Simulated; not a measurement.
# Se4Ho2Rb2, r2SCAN: a self-consistent calculation at fixed positions

Program: an electronic-structure code (development build), plane waves with its own PAW datasets. The cell is strained, with displaced atoms. It was generated, and needn't be a real material.

## Input

Lengths are in Å, energies in eV and positions fractional. Keys for the starting density, mixing and convergence are left out.

```yaml
crystal:
  lattice:
    - [6.106103, 3.628701, 0.060341]
    - [-2.015158, 3.593696, -0.038447]
    - [2.128377, 1.179667, 8.138269]
  atoms:
    - { symbol: Se, position: [0.272913, 0.50418, 0.698252] }
    - { symbol: Se, position: [0.768568, 0.001299, 0.703296] }
    - { symbol: Se, position: [0.23823, 0.002059, 0.296555] }
    - { symbol: Se, position: [0.739479, 0.498541, 0.29931] }
    - { symbol: Ho, position: [0.001159, 0.498087, 0.502457], spin: 4.0 }
    - { symbol: Ho, position: [0.507491, 0.003036, 0.496228], spin: -4.0 }
    - { symbol: Rb, position: [0.994211, 0.001502, 0.004042] }
    - { symbol: Rb, position: [0.500388, 0.500672, 0.002257] }
  symmetry: { detect: false, time_reversal: true }
kpoints:
  mp_grid: { grid: [3, 5, 3], shift: [0.5, 0.5, 0.0] }
magnetization:
  spin_polarized: true
scf:
  occupations: { method: fermi_dirac }
  lower_state_search: "off"
hamiltonian:
  pseudopotentials: { kind: paw }
  xc: r2scan
basis:
  ecutwfc: 500
```

## Result

- Free energy: -51148.3599 eV per cell, -6393.5450 eV per atom (its zero depends on the PAW datasets)
- Energy extrapolated to zero smearing: -51148.3587 eV per cell
- Valence electrons: 124
- k-points at the start of the run: 23
- Spin: collinear
- Total spin moment of the cell: about 0.0 μB

Electrons near each atom are the smooth valence density's integral over a sphere (radii in Å: Se 1.40, Ho 1.40, Rb 1.40). The spheres may overlap, only waves up to 11 Å⁻¹ are summed, and the values aren't ionic charges. The spin moments are the program's own, from other spheres that don't overlap.

| Atom | Electrons | Spin moment, μB |
|---|---|---|
| Se 1 | 15.14 | 0.00 |
| Se 2 | 15.15 | 0.00 |
| Se 3 | 15.14 | 0.00 |
| Se 4 | 15.17 | 0.00 |
| Ho 5 | 18.68 | 3.92 |
| Ho 6 | 18.68 | -3.92 |
| Rb 7 | 7.48 | 0.00 |
| Rb 8 | 7.48 | 0.00 |

Long-wave Fourier components of the smooth valence density, as the integral over the cell of the density times exp(-iG·r), in electrons:

| h k l | d, Å | Re | Im |
|---|---|---|---|
| 0 0 1 | 8.116 | -41.3 | -0.54 |
| 1 0 0 | 6.785 | -0.28 | 1.07 |
| 1 0 1 | 6.179 | -0.10 | -0.11 |
| 1 0 -1 | 4.583 | 0.34 | -0.40 |
| 0 1 0 | 4.118 | 0.00 | -0.58 |
| 0 0 2 | 4.058 | 0.44 | -0.52 |
| 1 0 2 | 4.048 | -0.90 | -0.46 |
| 0 1 -1 | 3.700 | 1.06 | 1.04 |
| 0 1 1 | 3.645 | 0.10 | -0.13 |
| 1 1 0 | 3.567 | -14.3 | 0.80 |
| 2 0 1 | 3.521 | -14.4 | 1.34 |
| 1 -1 0 | 3.475 | -14.9 | 0.83 |
| 1 1 1 | 3.447 | -7.81 | 0.80 |
| 1 -1 1 | 3.407 | -7.67 | 0.24 |

This state isn't known to be the ground state. An open f shell has many self-consistent states, and a run often ends in a higher one.
